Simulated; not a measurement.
# Pb, PBE: a self-consistent calculation at fixed positions

Program: an electronic-structure code (development build), plane waves with its own PAW datasets. The cell is a known structure type with other elements put in, at an estimated volume. It was generated, and needn't be a real material.

## Input

Lengths are in Å, energies in eV and positions fractional. Keys for the starting density, mixing and convergence are left out.

```yaml
crystal:
  lattice:
    - [0.0, 2.540285, 2.540285]
    - [2.540285, 0.0, 2.540285]
    - [2.540285, 2.540285, 0.0]
  atoms:
    - { symbol: Pb, position: [0.0, 0.0, 0.0] }
kpoints:
  mp_grid: { grid: [6, 6, 6], shift: [0.0, 0.0, 0.0] }
magnetization:
  spin_polarized: false
scf:
  occupations: { method: fermi_dirac }
  lower_state_search: "off"
hamiltonian:
  pseudopotentials: { kind: paw }
  xc: pbe
basis:
  ecutwfc: 420
```

## Result

- Free energy: -11906.3454 eV per cell, -11906.3454 eV per atom (its zero depends on the PAW datasets)
- Energy extrapolated to zero smearing: -11906.3259 eV per cell
- Valence electrons: 14
- k-points at the start of the run: 16
- Spin: not polarised

Electrons near each atom are the smooth valence density's integral over a sphere (radii in Å: Pb 1.40). The spheres may overlap, only waves up to 11 Å⁻¹ are summed, and the values aren't ionic charges.

| Atom | Electrons |
|---|---|
| Pb 1 | 11.93 |

Long-wave Fourier components of the smooth valence density, as its integral over the cell times exp(-iG·r), in electrons:

| h k l | d, Å | Re | Im |
|---|---|---|---|
| 0 0 1 | 2.933 | 7.27 | 0.00 |
| 0 1 0 | 2.933 | 7.27 | 0.00 |
| 1 0 0 | 2.933 | 7.27 | 0.00 |
| 1 1 1 | 2.933 | 7.27 | 0.00 |
| 0 1 1 | 2.540 | 6.12 | 0.00 |
| 1 0 1 | 2.540 | 6.12 | 0.00 |
| 1 1 0 | 2.540 | 6.12 | 0.00 |
| 1 2 1 | 1.796 | 3.48 | 0.00 |
| 2 1 1 | 1.796 | 3.48 | 0.00 |
| 0 1 -1 | 1.796 | 3.48 | 0.00 |
| 1 0 -1 | 1.796 | 3.48 | 0.00 |
| 1 1 2 | 1.796 | 3.48 | 0.00 |
| 1 -1 0 | 1.796 | 3.48 | 0.00 |
| 0 1 2 | 1.532 | 2.38 | 0.00 |

This state isn't known to be the ground state.
